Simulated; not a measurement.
# AuAgCs2Cl6, a composed functional: a self-consistent calculation at fixed positions

Program: an electronic-structure code (development build), plane waves with its own PAW datasets. The cell matches entry 1010202 of the Crystallography Open Database, at 1.045 times its volume per atom.

## Input

Lengths are in Å, energies in eV and positions fractional. Keys for the starting density, mixing and convergence are left out.

```yaml
crystal:
  lattice:
    - [-3.74490785, 3.74490785, 5.58691537]
    - [3.74490785, -3.74490785, 5.58691537]
    - [3.74490785, 3.74490785, -5.58691537]
  atoms:
    - { symbol: Au, position: [0.0, 0.0, 0.0] }
    - { symbol: Ag, position: [0.5, 0.5, 0.0] }
    - { symbol: Cs, position: [0.75, 0.25, 0.5] }
    - { symbol: Cs, position: [0.25, 0.75, 0.5] }
    - { symbol: Cl, position: [0.285, 0.285, 0.0] }
    - { symbol: Cl, position: [0.715, 0.715, 0.0] }
    - { symbol: Cl, position: [0.22, 0.22, 0.44] }
    - { symbol: Cl, position: [0.22, 0.78, 0.0] }
    - { symbol: Cl, position: [0.78, 0.78, 0.56] }
    - { symbol: Cl, position: [0.78, 0.22, 0.0] }
kpoints:
  mp_grid: { grid: [3, 3, 4], shift: [0.0, 0.0, 0.5] }
magnetization:
  spin_polarized: false
scf:
  occupations: { method: fermi_dirac, width: 0.0109 }
  lower_state_search: "off"
hamiltonian:
  pseudopotentials: { kind: paw }
  xc: { exchange: r2scan, correlation: pbesol }
basis:
  ecutwfc: 500
```

## Result

- Free energy: -38714.5400 eV per cell, -3871.4540 eV per atom (its zero depends on the PAW datasets)
- Energy extrapolated to zero smearing: -38714.5400 eV per cell
- Valence electrons: 98
- k-points at the start of the run: 12
- Spin: not polarised

Electrons near each atom are the smooth valence density's integral over a sphere (radii in Å: Au 1.40, Ag 1.40, Cs 1.40, Cl 1.28). The spheres may overlap, only waves up to 11 Å⁻¹ are summed, and the values aren't ionic charges.

| Atom | Electrons |
|---|---|
| Au 1 | 17.90 |
| Ag 2 | 17.95 |
| Cs 3 | 6.68 |
| Cs 4 | 6.68 |
| Cl 5 | 6.25 |
| Cl 6 | 6.25 |
| Cl 7 | 6.25 |
| Cl 8 | 6.25 |
| Cl 9 | 6.25 |
| Cl 10 | 6.25 |

Long-wave Fourier components of the smooth valence density, as its integral over the cell times exp(-iG·r), in electrons:

| h k l | d, Å | Re | Im |
|---|---|---|---|
| 0 1 0 | 6.221 | 1.48 | 0.00 |
| 0 1 -1 | 6.221 | 1.48 | 0.00 |
| 1 0 0 | 6.221 | 1.48 | 0.00 |
| 1 0 -1 | 6.221 | 1.48 | 0.00 |
| 1 1 -1 | 5.587 | 32.7 | 0.00 |
| 0 0 1 | 5.296 | 32.4 | 0.00 |
| 1 -1 0 | 5.296 | 32.4 | 0.00 |
| 0 2 -1 | 3.844 | 29.3 | 0.00 |
| 1 1 0 | 3.844 | 29.3 | 0.00 |
| 1 1 -2 | 3.844 | 29.3 | 0.00 |
| 2 0 -1 | 3.844 | 29.3 | 0.00 |
| 1 -1 1 | 3.745 | 28.9 | 0.00 |
| 1 -1 -1 | 3.745 | 28.9 | 0.00 |
| 1 2 -2 | 3.335 | 7.09 | 0.00 |

This state isn't known to be the ground state.
